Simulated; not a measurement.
# Si2Cu2Lu2, a composed functional: a self-consistent calculation at fixed positions

Program: an electronic-structure code (development build), plane waves with its own PAW datasets. The cell matches entry 1542222 of the Crystallography Open Database, at 0.995 times its volume per atom.

## Input

Lengths are in Å, energies in eV and positions fractional. Keys for the starting density, mixing and convergence are left out.

```yaml
crystal:
  lattice:
    - [2.061684, 3.570936, 0.0]
    - [-2.061684, 3.570936, 0.0]
    - [0.0, 0.0, 7.028694]
  atoms:
    - { symbol: Si, position: [0.3333, 0.3334, 0.75] }
    - { symbol: Si, position: [0.6666, 0.6667, 0.25] }
    - { symbol: Cu, position: [0.3333, 0.3334, 0.25] }
    - { symbol: Cu, position: [0.6666, 0.6667, 0.75] }
    - { symbol: Lu, position: [0.0, 0.0, 0.0] }
    - { symbol: Lu, position: [0.0, 0.0, 0.5] }
kpoints:
  mp_grid: { grid: [3, 3, 2], shift: [0, 0, 0] }
magnetization:
  spin_polarized: false
scf:
  occupations: { method: fermi_dirac, width: 0.0476 }
hamiltonian:
  pseudopotentials: { kind: paw }
  xc:
    exchange: pbe
    correlation: pbe
    exx: { coeff: 0.118, omega: 0.232 }
basis:
  ecutwfc: 420
```

## Result

The hybrid ran on the mesh above. Its free energy and density were then corrected to a 5×5×3 mesh, by adding the change that a PBE run showed between the two meshes.

- Free energy: -43989.8330 eV per cell, -7331.6388 eV per atom (its zero depends on the PAW datasets)
- Valence electrons: 96
- k-points at the start of the run: 8
- Spin: not polarised

Electrons near each atom are the smooth valence density's integral over a sphere (radii in Å: Si 1.40, Cu 1.40, Lu 1.40). The spheres may overlap, only waves up to 11 Å⁻¹ are summed, and the values aren't ionic charges.

| Atom | Electrons |
|---|---|
| Si 1 | 3.56 |
| Si 2 | 3.56 |
| Cu 3 | 18.90 |
| Cu 4 | 18.90 |
| Lu 5 | 22.91 |
| Lu 6 | 22.91 |

Long-wave Fourier components of the smooth valence density, as its integral over the cell times exp(-iG·r), in electrons:

| h k l | d, Å | Re | Im |
|---|---|---|---|
| 1 0 0 | 3.571 | 20.3 | -0.01 |
| 0 1 0 | 3.571 | 20.3 | 0.01 |
| 1 1 0 | 3.571 | 20.3 | 0.00 |
| 0 0 2 | 3.514 | 2.99 | 0.00 |
| 1 0 1 | 3.184 | -23.7 | -0.01 |
| 1 0 -1 | 3.184 | 23.7 | 0.01 |
| 0 1 1 | 3.184 | -23.7 | 0.01 |
| 0 1 -1 | 3.184 | 23.7 | -0.01 |
| 1 1 1 | 3.184 | 23.7 | 0.00 |
| 1 1 -1 | 3.184 | -23.7 | 0.00 |
| 0 1 2 | 2.505 | 44.3 | 0.00 |
| 0 1 -2 | 2.505 | 44.3 | 0.00 |
| 1 0 2 | 2.505 | 44.3 | 0.00 |
| 1 0 -2 | 2.505 | 44.3 | 0.00 |

This state isn't known to be the ground state.
